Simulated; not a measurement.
# Hg8O4Cl4, PBE: a self-consistent calculation at fixed positions

Program: an electronic-structure code (development build), plane waves with its own PAW datasets. The cell is strained, with displaced atoms. It was generated, and needn't be a real material.

## Input

Lengths are in Å, energies in eV and positions fractional. Keys for the starting density, mixing and convergence are left out.

```yaml
crystal:
  lattice:
    - [-0.056555, 5.836612, 0.184514]
    - [6.273512, -2.975555, -0.166935]
    - [2.77232, -0.30932, -9.237569]
  atoms:
    - { symbol: Hg, position: [0.481631, 0.517203, 0.01416] }
    - { symbol: Hg, position: [0.956667, 0.482173, 0.490745] }
    - { symbol: Hg, position: [0.577789, 0.994055, 0.764944] }
    - { symbol: Hg, position: [0.392103, 0.991358, 0.277211] }
    - { symbol: Hg, position: [0.140725, 0.914969, 0.899179] }
    - { symbol: Hg, position: [0.193626, 0.070679, 0.604372] }
    - { symbol: Hg, position: [0.818148, 0.083677, 0.08645] }
    - { symbol: Hg, position: [0.768534, 0.894018, 0.384869] }
    - { symbol: O, position: [0.232113, 0.122736, 0.034419] }
    - { symbol: O, position: [0.11131, 0.836361, 0.42555] }
    - { symbol: O, position: [0.761654, 0.847859, 0.937956] }
    - { symbol: O, position: [0.937832, 0.19664, 0.543054] }
    - { symbol: Cl, position: [0.458109, 0.376457, 0.359083] }
    - { symbol: Cl, position: [0.06484, 0.597518, 0.163621] }
    - { symbol: Cl, position: [0.427891, 0.579114, 0.634441] }
    - { symbol: Cl, position: [0.858883, 0.357304, 0.86221] }
kpoints:
  mp_grid: { grid: [4, 3, 2], shift: [0.0, 0.5, 0.5] }
magnetization:
  spin_polarized: false
scf:
  occupations: { method: fermi_dirac }
  lower_state_search: "off"
hamiltonian:
  pseudopotentials: { kind: paw }
  xc: pbe
basis:
  ecutwfc: 420
```

## Result

- Free energy: -117088.4306 eV per cell, -7318.0269 eV per atom (its zero depends on the PAW datasets)
- Energy extrapolated to zero smearing: -117088.4300 eV per cell
- Valence electrons: 212
- k-points at the start of the run: 12
- Spin: not polarised

Electrons near each atom are the smooth valence density's integral over a sphere (radii in Å: Hg 1.40, O 0.95, Cl 1.28). The spheres may overlap, only waves up to 11 Å⁻¹ are summed, and the values aren't ionic charges.

| Atom | Electrons |
|---|---|
| Hg 1 | 18.40 |
| Hg 2 | 18.86 |
| Hg 3 | 18.55 |
| Hg 4 | 18.74 |
| Hg 5 | 18.72 |
| Hg 6 | 18.65 |
| Hg 7 | 18.57 |
| Hg 8 | 18.55 |
| O 9 | 5.49 |
| O 10 | 5.67 |
| O 11 | 5.63 |
| O 12 | 5.72 |
| Cl 13 | 6.17 |
| Cl 14 | 6.15 |
| Cl 15 | 6.14 |
| Cl 16 | 6.24 |

Long-wave Fourier components of the smooth valence density, as its integral over the cell times exp(-iG·r), in electrons:

| h k l | d, Å | Re | Im |
|---|---|---|---|
| 0 0 1 | 9.190 | 0.15 | -3.05 |
| 0 1 0 | 5.960 | 53.7 | 2.52 |
| 0 1 1 | 5.863 | 9.08 | 6.52 |
| 1 0 0 | 5.236 | 5.33 | -0.17 |
| 1 -1 0 | 5.235 | 1.08 | 0.14 |
| 1 -1 -1 | 4.965 | 10.3 | 6.14 |
| 1 0 1 | 4.704 | -10.7 | 5.25 |
| 0 0 2 | 4.595 | 30.2 | 12.3 |
| 0 1 -1 | 4.433 | 0.42 | -2.28 |
| 1 0 -1 | 4.409 | -26.4 | 1.77 |
| 0 1 2 | 4.315 | -61.6 | 6.25 |
| 1 -1 1 | 4.222 | 16.7 | 7.05 |
| 1 -1 -2 | 3.826 | 17.6 | 9.01 |
| 1 0 2 | 3.590 | 23.5 | 2.46 |

This state isn't known to be the ground state.
